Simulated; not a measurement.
# NaBe17O18, PBEsol +U: a self-consistent calculation at fixed positions

Program: an electronic-structure code (development build), plane waves with its own PAW datasets. The cell is a crystal's, with a point defect. It was generated, and needn't be a real material.

## Input

Lengths are in Å, energies in eV and positions fractional. Keys for the starting density, mixing and convergence are left out.

```yaml
crystal:
  lattice:
    - [8.18780923, 0.0, 0.0]
    - [-4.09390462, 7.0908508, 0.0]
    - [0.0, 0.0, 4.40777064]
  atoms:
    - { symbol: Na, position: [0.104656758, 0.895343242, 0.007028791] }
    - { symbol: Be, position: [0.111111111, 0.222222222, 0.0] }
    - { symbol: Be, position: [0.104656758, 0.542646849, 0.007028791] }
    - { symbol: Be, position: [0.457353151, 0.895343242, 0.007028791] }
    - { symbol: Be, position: [0.444444444, 0.222222222, 0.0] }
    - { symbol: Be, position: [0.444444444, 0.555555556, 0.0] }
    - { symbol: Be, position: [0.777777778, 0.888888889, 0.0] }
    - { symbol: Be, position: [0.777777778, 0.222222222, 0.0] }
    - { symbol: Be, position: [0.777777778, 0.555555556, 0.0] }
    - { symbol: Be, position: [0.222222222, 0.777777778, 0.478076291] }
    - { symbol: Be, position: [0.222222222, 0.111111111, 0.5] }
    - { symbol: Be, position: [0.222222222, 0.444444444, 0.5] }
    - { symbol: Be, position: [0.555555556, 0.777777778, 0.5] }
    - { symbol: Be, position: [0.555555556, 0.111111111, 0.5] }
    - { symbol: Be, position: [0.555555556, 0.444444444, 0.5] }
    - { symbol: Be, position: [0.888888889, 0.777777778, 0.5] }
    - { symbol: Be, position: [0.888888889, 0.111111111, 0.5] }
    - { symbol: Be, position: [0.888888889, 0.444444444, 0.5] }
    - { symbol: O, position: [0.111111111, 0.888888889, 0.379] }
    - { symbol: O, position: [0.111111111, 0.222222222, 0.379] }
    - { symbol: O, position: [0.111111111, 0.555555556, 0.379] }
    - { symbol: O, position: [0.444444444, 0.888888889, 0.379] }
    - { symbol: O, position: [0.444444444, 0.222222222, 0.379] }
    - { symbol: O, position: [0.444444444, 0.555555556, 0.379] }
    - { symbol: O, position: [0.777777778, 0.888888889, 0.379] }
    - { symbol: O, position: [0.777777778, 0.222222222, 0.379] }
    - { symbol: O, position: [0.777777778, 0.555555556, 0.379] }
    - { symbol: O, position: [0.222222222, 0.777777778, 0.879], spin: 1.0 }
    - { symbol: O, position: [0.222222222, 0.111111111, 0.879] }
    - { symbol: O, position: [0.222222222, 0.444444444, 0.879] }
    - { symbol: O, position: [0.555555556, 0.777777778, 0.879] }
    - { symbol: O, position: [0.555555556, 0.111111111, 0.879] }
    - { symbol: O, position: [0.555555556, 0.444444444, 0.879] }
    - { symbol: O, position: [0.888888889, 0.777777778, 0.879] }
    - { symbol: O, position: [0.888888889, 0.111111111, 0.879] }
    - { symbol: O, position: [0.888888889, 0.444444444, 0.879] }
kpoints:
  mp_grid: { grid: [3, 3, 4], shift: [0.0, 0.0, 0.0] }
magnetization:
  spin_polarized: true
scf:
  occupations: { method: gaussian, width: 0.0128 }
hamiltonian:
  pseudopotentials: { kind: paw }
  xc: pbesol
  hubbard:
    projectors: all-electron-ortho-atomic
    sites: [{ species: O, l: p, u_eff: 5.47 }]
basis:
  ecutwfc: 420
```

## Result

- Free energy: -13129.4500 eV per cell, -364.7069 eV per atom (its zero depends on the PAW datasets)
- Energy extrapolated to zero smearing: -13129.4500 eV per cell
- Valence electrons: 151
- k-points at the start of the run: 14
- Spin: collinear
- Total spin moment of the cell: about 1.0 μB

Electrons near each atom are the smooth valence density's integral over a sphere (radii in Å: Na 1.40, Be 1.31, O 0.95). The spheres may overlap, only waves up to 11 Å⁻¹ are summed, and the values aren't ionic charges. The spin moments are the program's own, from other spheres that don't overlap.

| Atom | Electrons | Spin moment, μB |
|---|---|---|
| Na 1 | 12.70 | 0.03 |
| Be 2 | 4.18 | 0.00 |
| Be 3 | 4.19 | 0.00 |
| Be 4 | 4.19 | 0.00 |
| Be 5 | 4.19 | 0.00 |
| Be 6 | 4.17 | 0.00 |
| Be 7 | 4.18 | 0.00 |
| Be 8 | 4.19 | 0.00 |
| Be 9 | 4.19 | 0.00 |
| Be 10 | 4.20 | 0.00 |
| Be 11 | 4.19 | 0.00 |
| Be 12 | 4.18 | 0.00 |
| Be 13 | 4.18 | 0.00 |
| Be 14 | 4.17 | 0.00 |
| Be 15 | 4.17 | 0.00 |
| Be 16 | 4.19 | 0.00 |
| Be 17 | 4.18 | 0.00 |
| Be 18 | 4.17 | 0.00 |
| O 19 | 6.00 | 0.02 |
| O 20 | 5.95 | 0.00 |
| O 21 | 5.96 | 0.00 |
| O 22 | 5.96 | 0.00 |
| O 23 | 5.95 | 0.00 |
| O 24 | 5.95 | 0.00 |
| O 25 | 5.95 | 0.00 |
| O 26 | 5.95 | 0.00 |
| O 27 | 5.95 | 0.00 |
| O 28 | 5.61 | 0.69 |
| O 29 | 6.00 | 0.02 |
| O 30 | 5.95 | 0.02 |
| O 31 | 5.95 | 0.02 |
| O 32 | 5.96 | 0.00 |
| O 33 | 5.95 | 0.00 |
| O 34 | 6.00 | 0.02 |
| O 35 | 5.95 | 0.00 |
| O 36 | 5.96 | 0.00 |

Long-wave Fourier components of the smooth valence density, as its integral over the cell times exp(-iG·r), in electrons:

| h k l | d, Å | Re | Im |
|---|---|---|---|
| 1 -1 0 | 7.091 | 2.25 | -6.68 |
| 1 0 0 | 7.091 | 5.56 | -3.85 |
| 0 1 0 | 7.091 | 5.56 | 3.85 |
| 0 0 1 | 4.408 | 6.50 | -0.65 |
| 2 -1 0 | 4.094 | -2.42 | -6.51 |
| 1 -2 0 | 4.094 | -2.42 | -6.51 |
| 1 1 0 | 4.094 | 6.14 | 0.00 |
| 1 -1 1 | 3.744 | 1.63 | -5.83 |
| 1 -1 -1 | 3.744 | 2.27 | -6.50 |
| 0 1 1 | 3.744 | 5.64 | 3.41 |
| 0 1 -1 | 3.744 | 4.61 | 3.93 |
| 1 0 1 | 3.744 | 4.61 | -3.93 |
| 1 0 -1 | 3.744 | 5.64 | -3.41 |
| 2 -2 0 | 3.545 | -5.89 | -3.65 |

This state isn't known to be the ground state.
